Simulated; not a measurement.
# Ba2Ti2O6, r2SCAN: a self-consistent calculation at fixed positions

Program: an electronic-structure code (development build), plane waves with its own PAW datasets. The cell matches entry 9014230 of the Crystallography Open Database, at 1.040 times its volume per atom.

## Input

Lengths are in Å, energies in eV and positions fractional. Keys for the starting density, mixing and convergence are left out.

```yaml
crystal:
  lattice:
    - [4.0566109, 0.0, 0.0]
    - [0.01132803, 4.05659064, 0.0]
    - [0.02265606, 0.02259527, 8.11316101]
  atoms:
    - { symbol: Ba, position: [0.0, 0.0, 0.0] }
    - { symbol: Ba, position: [0.0, 0.0, 0.5] }
    - { symbol: Ti, position: [0.488, 0.488, 0.244] }
    - { symbol: Ti, position: [0.488, 0.488, 0.744] }
    - { symbol: O, position: [0.5116, 0.5116, 0.00975] }
    - { symbol: O, position: [0.5116, 0.5116, 0.50975] }
    - { symbol: O, position: [0.0195, 0.5116, 0.2558] }
    - { symbol: O, position: [0.0195, 0.5116, 0.7558] }
    - { symbol: O, position: [0.5116, 0.0195, 0.2558] }
    - { symbol: O, position: [0.5116, 0.0195, 0.7558] }
kpoints:
  mp_grid: { grid: [5, 5, 3], shift: [0.5, 0.5, 0.5] }
magnetization:
  spin_polarized: false
scf:
  occupations: { method: fermi_dirac }
hamiltonian:
  pseudopotentials: { kind: paw }
  xc: r2scan
basis:
  ecutwfc: 500
```

## Result

- Free energy: -20367.6093 eV per cell, -2036.7609 eV per atom (its zero depends on the PAW datasets)
- Energy extrapolated to zero smearing: -20367.6093 eV per cell
- Valence electrons: 80
- k-points at the start of the run: 24
- Spin: not polarised

Electrons near each atom are the smooth valence density's integral over a sphere (radii in Å: Ba 1.40, Ti 1.40, O 0.95). The spheres may overlap, only waves up to 11 Å⁻¹ are summed, and the values aren't ionic charges.

| Atom | Electrons |
|---|---|
| Ba 1 | 7.41 |
| Ba 2 | 7.41 |
| Ti 3 | 11.64 |
| Ti 4 | 11.64 |
| O 5 | 5.73 |
| O 6 | 5.73 |
| O 7 | 5.73 |
| O 8 | 5.73 |
| O 9 | 5.73 |
| O 10 | 5.73 |

Long-wave Fourier components of the smooth valence density, as its integral over the cell times exp(-iG·r), in electrons:

| h k l | d, Å | Re | Im |
|---|---|---|---|
| 0 0 2 | 4.057 | -17.1 | -1.10 |
| 1 0 0 | 4.057 | -17.1 | -1.10 |
| 0 1 0 | 4.057 | -17.1 | -1.10 |
| 0 1 2 | 2.872 | 11.3 | 4.32 |
| 1 0 2 | 2.872 | 11.3 | 4.32 |
| 1 1 0 | 2.872 | 11.3 | 4.32 |
| 0 1 -2 | 2.864 | 11.2 | 0.00 |
| 1 0 -2 | 2.864 | 11.2 | 0.00 |
| 1 -1 0 | 2.864 | 11.2 | 0.00 |
| 1 1 2 | 2.349 | 14.0 | -8.62 |
| 1 -1 2 | 2.340 | 14.4 | -2.89 |
| 1 -1 -2 | 2.340 | 14.4 | 2.89 |
| 1 1 -2 | 2.340 | 14.4 | -2.89 |
| 0 0 4 | 2.028 | 29.9 | -1.91 |

This state isn't known to be the ground state.
